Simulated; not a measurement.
# Li2F2, HSE06: a self-consistent calculation at fixed positions

Program: an electronic-structure code (development build), plane waves with its own PAW datasets. The cell is a crystal's, with a point defect. It was generated, and needn't be a real material.

## Input

Lengths are in Å, energies in eV and positions fractional. Keys for the starting density, mixing and convergence are left out.

```yaml
crystal:
  lattice:
    - [-1.998484, 0.006565, 1.985162]
    - [2.008427, -0.020832, 1.995105]
    - [-0.027398, 4.095635, -0.014267]
  atoms:
    - { symbol: Li, position: [0.996553, 0.984261, 0.979196] }
    - { symbol: F, position: [0.501412, 0.495612, 0.487772] }
    - { symbol: Li, position: [0.960377, 0.00817, 0.493082] }
    - { symbol: F, position: [0.453304, 0.497304, 0.984249] }
kpoints:
  mp_grid: { grid: [4, 4, 3], shift: [0, 0, 0] }
magnetization:
  spin_polarized: false
scf:
  occupations: { method: fermi_dirac, width: 0.0133 }
hamiltonian:
  pseudopotentials: { kind: paw }
  xc: hse06
basis:
  ecutwfc: 420
```

## Result

The hybrid ran on the mesh above. Its free energy and density were then corrected to a 6×6×5 mesh, by adding the change that a PBE run showed between the two meshes.

- Free energy: -2028.4718 eV per cell, -507.1179 eV per atom (its zero depends on the PAW datasets)
- Valence electrons: 20
- k-points at the start of the run: 26
- Spin: not polarised

Electrons near each atom are the smooth valence density's integral over a sphere (radii in Å: Li 1.40, F 0.96). The spheres may overlap, only waves up to 11 Å⁻¹ are summed, and the values aren't ionic charges.

| Atom | Electrons |
|---|---|
| Li 1 | 3.38 |
| F 2 | 6.81 |
| Li 3 | 3.37 |
| F 4 | 6.81 |

Long-wave Fourier components of the smooth valence density, as its integral over the cell times exp(-iG·r), in electrons:

| h k l | d, Å | Re | Im |
|---|---|---|---|
| 0 0 1 | 4.095 | -0.03 | 0.32 |
| 0 1 0 | 2.831 | -7.31 | -0.16 |
| 1 0 0 | 2.817 | -7.10 | -1.04 |
| 0 1 -1 | 2.345 | 0.02 | 0.26 |
| 1 0 1 | 2.326 | 0.40 | -1.73 |
| 1 0 -1 | 2.316 | 0.10 | -1.85 |
| 0 1 1 | 2.313 | -0.04 | 0.34 |
| 0 0 2 | 2.048 | 11.3 | 2.00 |
| 1 -1 0 | 2.003 | 10.8 | 1.27 |
| 1 1 0 | 1.990 | 10.7 | 1.76 |
| 1 -1 1 | 1.809 | -0.17 | 0.77 |
| 1 1 -1 | 1.795 | -0.06 | 0.71 |
| 1 -1 -1 | 1.790 | -0.02 | 0.37 |
| 1 1 1 | 1.785 | -0.28 | 1.07 |

This state isn't known to be the ground state.
